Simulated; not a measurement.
# F4Hg6S4, r2SCAN: a self-consistent calculation at fixed positions

Program: an electronic-structure code (development build), plane waves with its own PAW datasets. The cell is a crystal's, with a point defect. It was generated, and needn't be a real material.

## Input

Lengths are in Å, energies in eV and positions fractional. Keys for the starting density, mixing and convergence are left out.

```yaml
crystal:
  lattice:
    - [-4.233143, 4.160708, 4.134763]
    - [4.21137, -4.194828, 4.14711]
    - [4.185739, 4.147424, -4.168884]
  atoms:
    - { symbol: F, position: [0.086941, 0.079504, 0.067686] }
    - { symbol: F, position: [0.474091, 0.98867, 0.393345] }
    - { symbol: Hg, position: [0.428365, 0.473172, 0.999853] }
    - { symbol: F, position: [0.995473, 0.378204, 0.523773] }
    - { symbol: S, position: [0.593899, 0.539341, 0.557382] }
    - { symbol: S, position: [0.528807, 0.012619, 0.945648] }
    - { symbol: S, position: [0.887008, 0.477993, 0.984019] }
    - { symbol: S, position: [0.992809, 0.921647, 0.508833] }
    - { symbol: Hg, position: [0.24432, 0.585611, 0.313426] }
    - { symbol: Hg, position: [0.738738, 0.94939, 0.177211] }
    - { symbol: Hg, position: [0.337998, 0.249105, 0.569469] }
    - { symbol: Hg, position: [0.166915, 0.693472, 0.885876] }
    - { symbol: F, position: [0.635021, 0.349258, 0.302347] }
    - { symbol: Hg, position: [0.920165, 0.155121, 0.758112] }
kpoints:
  mp_grid: { grid: [3, 3, 3], shift: [0.0, 0.0, 0.5] }
magnetization:
  spin_polarized: false
scf:
  occupations: { method: fermi_dirac }
  lower_state_search: "off"
hamiltonian:
  pseudopotentials: { kind: paw }
  xc: r2scan
basis:
  ecutwfc: 500
```

## Result

- Free energy: -89824.4799 eV per cell, -6416.0343 eV per atom (its zero depends on the PAW datasets)
- Energy extrapolated to zero smearing: -89824.4550 eV per cell
- Valence electrons: 172
- k-points at the start of the run: 14
- Spin: not polarised

Electrons near each atom are the smooth valence density's integral over a sphere (radii in Å: F 0.96, Hg 1.40, S 1.32). The spheres may overlap, only waves up to 11 Å⁻¹ are summed, and the values aren't ionic charges.

| Atom | Electrons |
|---|---|
| F 1 | 6.63 |
| F 2 | 6.63 |
| Hg 3 | 18.60 |
| F 4 | 6.66 |
| S 5 | 5.08 |
| S 6 | 5.37 |
| S 7 | 5.22 |
| S 8 | 5.27 |
| Hg 9 | 18.41 |
| Hg 10 | 18.72 |
| Hg 11 | 18.59 |
| Hg 12 | 18.44 |
| F 13 | 6.53 |
| Hg 14 | 18.54 |

Long-wave Fourier components of the smooth valence density, as its integral over the cell times exp(-iG·r), in electrons:

| h k l | d, Å | Re | Im |
|---|---|---|---|
| 1 -1 0 | 5.939 | 4.36 | 32.9 |
| 1 0 -1 | 5.912 | -6.03 | -15.7 |
| 0 1 -1 | 5.889 | -20.5 | 21.2 |
| 0 1 0 | 5.881 | -8.14 | -14.4 |
| 0 0 1 | 5.872 | 8.85 | -3.65 |
| 1 0 0 | 5.841 | -0.28 | -21.6 |
| 1 -1 -1 | 4.198 | -10.3 | 8.09 |
| 1 -1 1 | 4.154 | 7.39 | 14.3 |
| 1 1 -1 | 4.141 | 5.50 | 1.75 |
| 2 -1 -1 | 3.428 | -6.61 | 14.5 |
| 1 -2 0 | 3.426 | 8.96 | 35.7 |
| 1 -2 1 | 3.415 | -26.1 | -11.9 |
| 1 0 -2 | 3.412 | -35.0 | -23.0 |
| 2 -1 0 | 3.402 | -24.4 | 20.1 |

This state isn't known to be the ground state.
